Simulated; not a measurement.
# Si4Rh4, PBE: a self-consistent calculation at fixed positions

Program: an electronic-structure code (development build), plane waves with its own PAW datasets. The cell is a known structure type with other elements put in, at an estimated volume. It was generated, and needn't be a real material.

## Input

Lengths are in Å, energies in eV and positions fractional. Keys for the starting density, mixing and convergence are left out.

```yaml
crystal:
  lattice:
    - [4.620814, 0.0, 0.0]
    - [0.0, 4.620814, 0.0]
    - [0.0, 0.0, 4.620814]
  atoms:
    - { symbol: Si, position: [0.84, 0.84, 0.84] }
    - { symbol: Si, position: [0.66, 0.16, 0.34] }
    - { symbol: Si, position: [0.34, 0.66, 0.16] }
    - { symbol: Si, position: [0.16, 0.34, 0.66] }
    - { symbol: Rh, position: [0.14, 0.14, 0.14], spin: 1, spin_axis: [-0.77941, 0.51943, 0.35031] }
    - { symbol: Rh, position: [0.36, 0.86, 0.64], spin: 1, spin_axis: [0.70275, -0.62231, -0.34477] }
    - { symbol: Rh, position: [0.64, 0.36, 0.86], spin: 1, spin_axis: [-0.5663, -0.26745, 0.7796] }
    - { symbol: Rh, position: [0.86, 0.64, 0.36], spin: 1, spin_axis: [0.23577, 0.67361, -0.70048] }
kpoints:
  mp_grid: { grid: [4, 4, 4], shift: [0.5, 0.5, 0.5] }
magnetization:
  noncollinear: true
  spin_orbit: false
scf:
  occupations: { method: fermi_dirac }
hamiltonian:
  pseudopotentials: { kind: paw }
  xc: pbe
basis:
  ecutwfc: 420
```

## Result

- Free energy: -28160.6343 eV per cell, -3520.0793 eV per atom (its zero depends on the PAW datasets)
- Energy extrapolated to zero smearing: -28160.6126 eV per cell
- Valence electrons: 84
- k-points at the start of the run: 64
- Spin: spinor wavefunctions, with every site's spin moment under 0.01 μB

Electrons near each atom are the smooth valence density's integral over a sphere (radii in Å: Si 1.40, Rh 1.40). The spheres may overlap, only waves up to 11 Å⁻¹ are summed, and the values aren't ionic charges.

| Atom | Electrons |
|---|---|
| Si 1 | 4.00 |
| Si 2 | 4.00 |
| Si 3 | 4.00 |
| Si 4 | 4.00 |
| Rh 5 | 16.85 |
| Rh 6 | 16.85 |
| Rh 7 | 16.85 |
| Rh 8 | 16.85 |

Long-wave Fourier components of the smooth valence density, as its integral over the cell times exp(-iG·r), in electrons:

| h k l | d, Å | Re | Im |
|---|---|---|---|
| 0 1 1 | 3.267 | 0.00 | -20.2 |
| 0 1 -1 | 3.267 | 0.00 | -20.2 |
| 1 0 1 | 3.267 | 0.00 | -20.2 |
| 1 0 -1 | 3.267 | 0.00 | 20.2 |
| 1 1 0 | 3.267 | 0.00 | -20.2 |
| 1 -1 0 | 3.267 | 0.00 | -20.2 |
| 1 1 1 | 2.668 | 10.4 | 15.8 |
| 1 1 -1 | 2.668 | 10.4 | -15.8 |
| 1 -1 1 | 2.668 | 10.4 | -15.8 |
| 1 -1 -1 | 2.668 | 10.4 | 15.8 |
| 0 0 2 | 2.310 | -6.68 | 0.00 |
| 0 2 0 | 2.310 | -6.68 | 0.00 |
| 2 0 0 | 2.310 | -6.68 | 0.00 |
| 0 1 2 | 2.067 | 0.00 | -17.4 |

This state isn't known to be the ground state.
